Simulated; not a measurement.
# Ir3LaGa2Tl2F6NaMo, r2SCAN +U: a self-consistent calculation at fixed positions

Program: an electronic-structure code (development build), plane waves with its own PAW datasets. The cell is a stack of two films. It was generated, and needn't be a real material.

## Input

Lengths are in Å, energies in eV and positions fractional. Keys for the starting density, mixing and convergence are left out.

```yaml
crystal:
  lattice:
    - [6.003832, -0.062242, -0.024682]
    - [3.055817, -5.189547, 0.010511]
    - [-0.039551, -0.042285, 9.337084]
  atoms:
    - { symbol: Ir, position: [0.164219, 0.594005, 0.276247] }
    - { symbol: Ir, position: [0.653416, 0.132493, 0.281228] }
    - { symbol: Ir, position: [0.672106, 0.608165, 0.288508] }
    - { symbol: La, position: [0.161756, 0.102937, 0.099635] }
    - { symbol: Ga, position: [0.841944, 0.767236, 0.093116] }
    - { symbol: Ga, position: [0.48056, 0.453582, 0.109016] }
    - { symbol: Tl, position: [0.98223, 0.019692, 0.761123] }
    - { symbol: Tl, position: [0.340142, 0.317116, 0.463056] }
    - { symbol: F, position: [0.506239, 0.979087, 0.726495] }
    - { symbol: F, position: [0.788898, 0.864973, 0.477846] }
    - { symbol: F, position: [0.812472, 0.379011, 0.462036] }
    - { symbol: F, position: [0.486556, 0.546853, 0.74889] }
    - { symbol: F, position: [0.973413, 0.521833, 0.722758] }
    - { symbol: F, position: [0.349335, 0.824115, 0.466622] }
    - { symbol: Na, position: [0.311604, 0.361367, 0.889833] }
    - { symbol: Mo, position: [0.669508, 0.679996, 0.605468] }
kpoints:
  mp_grid: { grid: [4, 4, 2], shift: [0.0, 0.5, 0.5] }
magnetization:
  spin_polarized: false
scf:
  occupations: { method: fermi_dirac }
  lower_state_search: "off"
hamiltonian:
  pseudopotentials: { kind: paw }
  xc: r2scan
  hubbard:
    projectors: all-electron-ortho-atomic
    sites: [{ species: Mo, l: d, u_eff: 3.76 }]
basis:
  ecutwfc: 500
```

## Result

- Free energy: -83915.2274 eV per cell, -5244.7017 eV per atom (its zero depends on the PAW datasets)
- Energy extrapolated to zero smearing: -83915.1021 eV per cell
- Valence electrons: 179
- k-points at the start of the run: 16
- Spin: not polarised

Electrons near each atom are the smooth valence density's integral over a sphere (radii in Å: Ir 1.40, La 1.40, Ga 1.40, Tl 1.40, F 0.96, Na 1.40, Mo 1.40). The spheres may overlap, only waves up to 11 Å⁻¹ are summed, and the values aren't ionic charges.

| Atom | Electrons |
|---|---|
| Ir 1 | 16.38 |
| Ir 2 | 16.19 |
| Ir 3 | 15.99 |
| La 4 | 8.09 |
| Ga 5 | 12.25 |
| Ga 6 | 12.70 |
| Tl 7 | 11.13 |
| Tl 8 | 11.79 |
| F 9 | 6.77 |
| F 10 | 6.77 |
| F 11 | 6.79 |
| F 12 | 6.71 |
| F 13 | 6.78 |
| F 14 | 6.71 |
| Na 15 | 8.43 |
| Mo 16 | 12.97 |

Eigenvalues of the Hubbard occupation matrices (for one spin):

- Mo 16 4d: 0.15 0.23 0.25 0.44 0.98

Long-wave Fourier components of the smooth valence density, as its integral over the cell times exp(-iG·r), in electrons:

| h k l | d, Å | Re | Im |
|---|---|---|---|
| 0 0 1 | 9.337 | -18.6 | -28.6 |
| 1 1 0 | 5.236 | -8.26 | 16.4 |
| 0 1 0 | 5.157 | -24.5 | 13.0 |
| 1 0 0 | 5.142 | -18.6 | 16.3 |
| 0 0 2 | 4.668 | -26.7 | -5.57 |
| 1 1 -1 | 4.572 | -10.6 | 16.9 |
| 1 1 1 | 4.561 | 27.5 | 7.89 |
| 0 1 1 | 4.532 | 3.24 | 5.86 |
| 1 0 -1 | 4.527 | 0.04 | -19.7 |
| 0 1 -1 | 4.497 | -0.39 | -20.7 |
| 1 0 1 | 4.482 | 16.2 | -4.81 |
| 1 1 -2 | 3.489 | 1.29 | -11.2 |
| 1 1 2 | 3.480 | -20.1 | -2.42 |
| 0 1 2 | 3.477 | 21.5 | -4.82 |

This state isn't known to be the ground state.
